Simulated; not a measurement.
# Tm2Ru4Ge4, r2SCAN: a self-consistent calculation at fixed positions

Program: an electronic-structure code (development build), plane waves with its own PAW datasets. The cell matches entry 1538033 of the Crystallography Open Database, at 1.006 times its volume per atom.

## Input

Lengths are in Å, energies in eV and positions fractional. Keys for the starting density, mixing and convergence are left out.

```yaml
crystal:
  lattice:
    - [0.0, 0.0, 9.81752528]
    - [4.21080343, 0.0, 0.0]
    - [0.0, 4.21080343, 0.0]
  atoms:
    - { symbol: Tm, position: [0.0, 0.0, 0.0] }
    - { symbol: Tm, position: [0.5, 0.5, 0.5] }
    - { symbol: Ru, position: [0.25, 0.0, 0.5] }
    - { symbol: Ru, position: [0.75, 0.5, 0.0] }
    - { symbol: Ru, position: [0.25, 0.5, 0.0] }
    - { symbol: Ru, position: [0.75, 0.0, 0.5] }
    - { symbol: Ge, position: [0.375, 0.0, 0.0] }
    - { symbol: Ge, position: [0.875, 0.5, 0.5] }
    - { symbol: Ge, position: [0.125, 0.5, 0.5] }
    - { symbol: Ge, position: [0.625, 0.0, 0.0] }
kpoints:
  mp_grid: { grid: [2, 4, 4], shift: [0.5, 0.0, 0.0] }
magnetization:
  spin_polarized: true
scf:
  occupations: { method: fermi_dirac, width: 0.0251 }
hamiltonian:
  pseudopotentials: { kind: paw }
  xc: r2scan
basis:
  ecutwfc: 500
```

## Result

- Free energy: -66626.6118 eV per cell, -6662.6612 eV per atom (its zero depends on the PAW datasets)
- Energy extrapolated to zero smearing: -66626.5964 eV per cell
- Valence electrons: 166
- k-points at the start of the run: 16 (the crystal's symmetry wasn't imposed)
- Spin: collinear
- Total spin moment of the cell: about 3.4 μB

Electrons near each atom are the smooth valence density's integral over a sphere (radii in Å: Tm 1.40, Ru 1.40, Ge 1.40). The spheres may overlap, only waves up to 11 Å⁻¹ are summed, and the values aren't ionic charges. The spin moments are the program's own, from other spheres that don't overlap.

| Atom | Electrons | Spin moment, μB |
|---|---|---|
| Tm 1 | 20.71 | 1.63 |
| Tm 2 | 20.71 | 1.63 |
| Ru 3 | 15.44 | 0.02 |
| Ru 4 | 15.44 | 0.02 |
| Ru 5 | 15.44 | 0.02 |
| Ru 6 | 15.44 | 0.02 |
| Ge 7 | 13.56 | 0.00 |
| Ge 8 | 13.56 | 0.00 |
| Ge 9 | 13.56 | 0.00 |
| Ge 10 | 13.56 | 0.00 |

Long-wave Fourier components of the smooth valence density, as its integral over the cell times exp(-iG·r), in electrons:

| h k l | d, Å | Re | Im |
|---|---|---|---|
| 2 0 0 | 4.909 | -14.0 | 0.00 |
| 1 0 1 | 3.870 | 4.47 | 0.00 |
| 1 0 -1 | 3.870 | 4.48 | 0.00 |
| 1 1 0 | 3.870 | 4.48 | 0.00 |
| 1 -1 0 | 3.870 | 4.48 | 0.00 |
| 0 1 1 | 2.978 | 31.3 | 0.00 |
| 0 1 -1 | 2.978 | 31.3 | 0.00 |
| 3 0 1 | 2.584 | 53.5 | 0.00 |
| 3 0 -1 | 2.584 | 53.5 | 0.00 |
| 3 1 0 | 2.584 | 53.5 | 0.00 |
| 3 -1 0 | 2.584 | 53.5 | 0.00 |
| 2 1 1 | 2.546 | 60.8 | 0.00 |
| 2 1 -1 | 2.546 | 60.8 | 0.00 |
| 2 -1 1 | 2.546 | 60.8 | 0.00 |

A later search on this cell and these settings reached a state 1.0 meV per atom lower, so the state above isn't the ground state. An open f shell has many self-consistent states, and a run often ends in a higher one.
